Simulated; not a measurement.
# Ni2Sc2, PBE: a self-consistent calculation at fixed positions

Program: an electronic-structure code (development build), plane waves with its own PAW datasets. The cell is a crystal's, with a point defect. It was generated, and needn't be a real material.

## Input

Lengths are in Å, energies in eV and positions fractional. Keys for the starting density, mixing and convergence are left out.

```yaml
crystal:
  lattice:
    - [3.104963, 0.005239, -3.119506]
    - [-0.002808, 3.122987, -0.008047]
    - [3.109316, -0.010856, 3.123859]
  atoms:
    - { symbol: Ni, position: [0.023391, 0.976117, 0.996508] }
    - { symbol: Sc, position: [0.560248, 0.995, 0.537729] }
    - { symbol: Ni, position: [0.970169, 0.500366, 0.466858] }
    - { symbol: Sc, position: [0.450587, 0.531768, 0.033697] }
kpoints:
  mp_grid: { grid: [4, 6, 4], shift: [0.0, 0.5, 0.5] }
magnetization:
  spin_polarized: false
scf:
  occupations: { method: fermi_dirac }
  lower_state_search: "off"
hamiltonian:
  pseudopotentials: { kind: paw }
  xc: pbe
basis:
  ecutwfc: 420
```

## Result

- Free energy: -15950.6412 eV per cell, -3987.6603 eV per atom (its zero depends on the PAW datasets)
- Energy extrapolated to zero smearing: -15950.5639 eV per cell
- Valence electrons: 58
- k-points at the start of the run: 48
- Spin: not polarised

Electrons near each atom are the smooth valence density's integral over a sphere (radii in Å: Ni 1.38, Sc 1.40). The spheres may overlap, only waves up to 11 Å⁻¹ are summed, and the values aren't ionic charges.

| Atom | Electrons |
|---|---|
| Ni 1 | 17.66 |
| Sc 2 | 9.98 |
| Ni 3 | 17.67 |
| Sc 4 | 9.97 |

Long-wave Fourier components of the smooth valence density, as the integral over the cell of the density times exp(-iG·r), in electrons:

| h k l | d, Å | Re | Im |
|---|---|---|---|
| 0 0 1 | 4.407 | 0.38 | -2.70 |
| 1 0 0 | 4.401 | 15.4 | 1.16 |
| 0 1 0 | 3.123 | -0.03 | 3.62 |
| 1 0 -1 | 3.122 | 0.60 | -6.34 |
| 1 0 1 | 3.107 | -0.19 | -11.6 |
| 0 1 -1 | 2.554 | 13.8 | -2.53 |
| 1 1 0 | 2.550 | 0.51 | 0.17 |
| 1 -1 0 | 2.544 | -0.57 | -1.23 |
| 0 1 1 | 2.542 | 14.1 | 7.96 |
| 1 1 -1 | 2.213 | 31.6 | 0.52 |
| 1 -1 1 | 2.205 | 29.3 | -0.15 |
| 0 0 2 | 2.204 | 30.0 | 1.01 |
| 1 -1 -1 | 2.202 | 29.9 | -1.45 |
| 1 1 1 | 2.201 | 30.1 | 1.56 |

This state isn't known to be the ground state. Spin polarisation was switched off, and a magnetic state may lie much lower.
